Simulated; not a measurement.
# Co2Sb2S2, PBE +U: a self-consistent calculation at fixed positions

Program: an electronic-structure code (development build), plane waves with its own PAW datasets. The cell is strained, with displaced atoms. It was generated, and needn't be a real material.

## Input

Lengths are in Å, energies in eV and positions fractional. Keys for the starting density, mixing and convergence are left out.

```yaml
crystal:
  lattice:
    - [4.927034, 0.023943, 0.013817]
    - [0.028754, 5.821198, 0.031497]
    - [0.01023, 0.019419, 3.480252]
  atoms:
    - { symbol: Co, position: [0.28341, 0.016645, 0.026764], spin: 3, spin_axis: [0.00294, 0.00558, 0.99998] }
    - { symbol: Co, position: [0.714869, 0.474234, 0.513328], spin: -3, spin_axis: [0.00294, 0.00558, 0.99998] }
    - { symbol: Sb, position: [0.042315, 0.371397, 0.986526] }
    - { symbol: Sb, position: [0.95461, 0.858656, 0.526367] }
    - { symbol: S, position: [0.451377, 0.631611, 0.038309] }
    - { symbol: S, position: [0.577033, 0.150415, 0.518184] }
kpoints:
  mp_grid: { grid: [4, 3, 5], shift: [0.5, 0.5, 0.5] }
magnetization:
  noncollinear: true
  spin_orbit: false
scf:
  occupations: { method: fermi_dirac }
hamiltonian:
  pseudopotentials: { kind: paw }
  xc: pbe
  hubbard:
    projectors: all-electron-ortho-atomic
    sites: [{ species: Co, l: d, u_eff: 5.79 }]
basis:
  ecutwfc: 420
```

## Result

- Free energy: -25019.6962 eV per cell, -4169.9494 eV per atom (its zero depends on the PAW datasets)
- Energy extrapolated to zero smearing: -25019.6643 eV per cell
- Valence electrons: 76
- k-points at the start of the run: 60
- Spin: spinor wavefunctions
- Total spin moment of the cell: about (0.0, 0.0, 0.6) μB

Electrons near each atom are the smooth valence density's integral over a sphere (radii in Å: Co 1.39, Sb 1.40, S 1.32). The spheres may overlap, only waves up to 11 Å⁻¹ are summed, and the values aren't ionic charges. The spin moments are the program's own, under a smooth weight round each atom that overlaps its neighbours', so an atom can show some of a neighbour's spin and they needn't add up to the total.

| Atom | Electrons | Spin moment (x, y, z), μB |
|---|---|---|
| Co 1 | 16.97 | 0.00, 0.01, 1.44 |
| Co 2 | 17.51 | 0.00, -0.01, -0.92 |
| Sb 3 | 13.30 | 0.00, 0.00, 0.04 |
| Sb 4 | 13.21 | 0.00, 0.00, 0.00 |
| S 5 | 5.44 | 0.00, 0.00, -0.02 |
| S 6 | 5.67 | 0.00, 0.00, -0.04 |

Eigenvalues of the Hubbard occupation matrices (spin and orbital together):

- Co 1 3d: 0.14 0.21 0.88 0.93 0.94 0.94 0.97 0.97 0.97 0.98
- Co 2 3d: 0.24 0.47 0.76 0.85 0.92 0.93 0.95 0.96 0.96 0.97

Long-wave Fourier components of the smooth valence density, as its integral over the cell times exp(-iG·r), in electrons:

| h k l | d, Å | Re | Im |
|---|---|---|---|
| 0 1 0 | 5.821 | -1.09 | -3.84 |
| 1 0 0 | 4.927 | 8.41 | 0.93 |
| 1 1 0 | 3.779 | -1.41 | -20.3 |
| 1 -1 0 | 3.743 | 1.31 | -22.9 |
| 0 0 1 | 3.480 | -0.15 | 0.92 |
| 0 1 1 | 3.001 | 10.1 | -10.6 |
| 0 1 -1 | 2.973 | 10.0 | -6.29 |
| 0 2 0 | 2.910 | 20.9 | 13.6 |
| 1 0 1 | 2.850 | -3.37 | -27.7 |
| 1 0 -1 | 2.835 | 3.71 | -32.7 |
| 1 1 1 | 2.575 | -17.7 | -13.4 |
| 1 -1 -1 | 2.552 | -8.87 | 13.0 |
| 1 1 -1 | 2.545 | -13.2 | -14.1 |
| 1 -1 1 | 2.545 | -9.46 | 14.2 |

This state isn't known to be the ground state.
